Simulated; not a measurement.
# Cu2CaS2, HSE06: a self-consistent calculation at fixed positions

Program: an electronic-structure code (development build), plane waves with its own PAW datasets. The cell is strained, with displaced atoms. It was generated, and needn't be a real material.

## Input

Lengths are in Å, energies in eV and positions fractional. Keys for the starting density, mixing and convergence are left out.

```yaml
crystal:
  lattice:
    - [1.996357, 3.462349, 0.039161]
    - [-2.012092, 3.471433, 0.029749]
    - [0.015582, 0.065868, 6.541691]
  atoms:
    - { symbol: Cu, position: [0.325996, 0.359278, 0.369383] }
    - { symbol: Cu, position: [0.693223, 0.663786, 0.617003] }
    - { symbol: Ca, position: [0.00631, 0.998087, 0.003913] }
    - { symbol: S, position: [0.282545, 0.387924, 0.71899] }
    - { symbol: S, position: [0.760656, 0.593076, 0.236206] }
kpoints:
  mp_grid: { grid: [2, 2, 1], shift: [0, 0, 0] }
magnetization:
  spin_polarized: false
scf:
  occupations: { method: fermi_dirac, width: 0.0652 }
hamiltonian:
  pseudopotentials: { kind: paw }
  xc: hse06
basis:
  ecutwfc: 420
```

## Result

The hybrid ran on the mesh above. Its free energy and density were then corrected to a 5×5×3 mesh, by adding the change that a PBE run showed between the two meshes.

- Free energy: -16876.0843 eV per cell, -3375.2169 eV per atom (its zero depends on the PAW datasets)
- Valence electrons: 60
- k-points at the start of the run: 4
- Spin: not polarised

Electrons near each atom are the smooth valence density's integral over a sphere (radii in Å: Cu 1.40, Ca 1.40, S 1.32). The spheres may overlap, only waves up to 11 Å⁻¹ are summed, and the values aren't ionic charges.

| Atom | Electrons |
|---|---|
| Cu 1 | 18.69 |
| Cu 2 | 18.61 |
| Ca 3 | 8.44 |
| S 4 | 5.54 |
| S 5 | 5.55 |

Long-wave Fourier components of the smooth valence density, as its integral over the cell times exp(-iG·r), in electrons:

| h k l | d, Å | Re | Im |
|---|---|---|---|
| 0 0 1 | 6.541 | -17.5 | -1.36 |
| 0 1 0 | 3.477 | -16.9 | 1.06 |
| 1 1 0 | 3.466 | -13.2 | 2.19 |
| 1 0 0 | 3.463 | -6.65 | 0.60 |
| 0 0 2 | 3.270 | 0.57 | -1.98 |
| 1 1 1 | 3.088 | 29.7 | -3.18 |
| 1 0 1 | 3.079 | 0.80 | -0.15 |
| 0 1 1 | 3.078 | 4.30 | 0.79 |
| 0 1 -1 | 3.063 | 31.4 | -2.88 |
| 1 0 -1 | 3.043 | 27.6 | -1.39 |
| 1 1 -1 | 3.038 | 3.36 | 0.18 |
| 1 1 2 | 2.403 | -16.1 | 1.14 |
| 1 0 2 | 2.395 | 28.2 | 0.15 |
| 0 1 2 | 2.389 | 27.7 | 0.88 |

This state isn't known to be the ground state.
